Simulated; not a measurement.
# Y2Ge2K2S8, PBEsol: a self-consistent calculation at fixed positions

Program: an electronic-structure code (development build), plane waves with its own PAW datasets. The cell is a known structure type with other elements put in, at an estimated volume, with no exact symmetry. It was generated, and needn't be a real material.

## Input

Lengths are in Å, energies in eV and positions fractional. Keys for the starting density, mixing and convergence are left out.

```yaml
crystal:
  lattice:
    - [6.50329849, -0.00586379, 0.00726075]
    - [-0.00605818, 6.6513769, 0.02599427]
    - [-2.69330421, 0.03448277, 8.14221668]
  atoms:
    - { symbol: "Y", position: [0.238954, 0.489595, 0.548248] }
    - { symbol: "Y", position: [0.791329, 0.98191, 0.458163] }
    - { symbol: Ge, position: [0.78105, 0.48909, 0.671238] }
    - { symbol: Ge, position: [0.222441, 0.014777, 0.322946] }
    - { symbol: K, position: [0.247155, 0.505192, 0.065986] }
    - { symbol: K, position: [0.727445, 0.001929, 0.935377] }
    - { symbol: S, position: [0.592741, 0.510857, 0.843875] }
    - { symbol: S, position: [0.416832, 0.034161, 0.172396] }
    - { symbol: S, position: [0.019187, 0.769244, 0.697585] }
    - { symbol: S, position: [0.936054, 0.272814, 0.271176] }
    - { symbol: S, position: [0.986685, 0.232496, 0.692798] }
    - { symbol: S, position: [0.005982, 0.738507, 0.304399] }
    - { symbol: S, position: [0.570576, 0.602044, 0.40649] }
    - { symbol: S, position: [0.425643, 0.095221, 0.57071] }
kpoints:
  mp_grid: { grid: [3, 3, 3], shift: [0.5, 0.5, 0.5] }
magnetization:
  spin_polarized: false
scf:
  occupations: { method: fermi_dirac }
  lower_state_search: "off"
hamiltonian:
  pseudopotentials: { kind: paw }
  xc: pbesol
basis:
  ecutwfc: 420
```

## Result

- Free energy: -26225.2856 eV per cell, -1873.2347 eV per atom (its zero depends on the PAW datasets)
- Energy extrapolated to zero smearing: -26225.2856 eV per cell
- Valence electrons: 116
- k-points at the start of the run: 14
- Spin: not polarised

Electrons near each atom are the smooth valence density's integral over a sphere (radii in Å: Y 1.40, Ge 1.40, K 1.40, S 1.32). The spheres may overlap, only waves up to 11 Å⁻¹ are summed, and the values aren't ionic charges.

| Atom | Electrons |
|---|---|
| Y 1 | 8.76 |
| Y 2 | 8.92 |
| Ge 3 | 13.30 |
| Ge 4 | 13.42 |
| K 5 | 7.81 |
| K 6 | 7.81 |
| S 7 | 5.32 |
| S 8 | 5.44 |
| S 9 | 5.37 |
| S 10 | 5.25 |
| S 11 | 5.46 |
| S 12 | 5.37 |
| S 13 | 5.28 |
| S 14 | 5.38 |

Long-wave Fourier components of the smooth valence density, as the integral over the cell of the density times exp(-iG·r), in electrons:

| h k l | d, Å | Re | Im |
|---|---|---|---|
| 0 0 1 | 8.145 | -25.7 | -1.23 |
| 0 1 0 | 6.651 | 0.08 | -1.97 |
| 1 0 0 | 6.177 | 8.51 | 1.37 |
| 1 0 -1 | 5.888 | 15.3 | -0.15 |
| 0 1 1 | 5.172 | 0.82 | -22.6 |
| 0 1 -1 | 5.132 | -2.04 | 21.7 |
| 1 1 0 | 4.528 | -1.33 | -1.76 |
| 1 -1 0 | 4.524 | 1.49 | -3.00 |
| 1 -1 -1 | 4.420 | -4.80 | 10.2 |
| 1 1 -1 | 4.398 | 2.71 | 6.98 |
| 1 0 1 | 4.314 | -27.9 | 0.33 |
| 0 0 2 | 4.072 | -5.09 | -1.47 |
| 1 0 -2 | 4.028 | -8.08 | 2.12 |
| 1 1 1 | 3.627 | -0.75 | 8.72 |

This state isn't known to be the ground state.
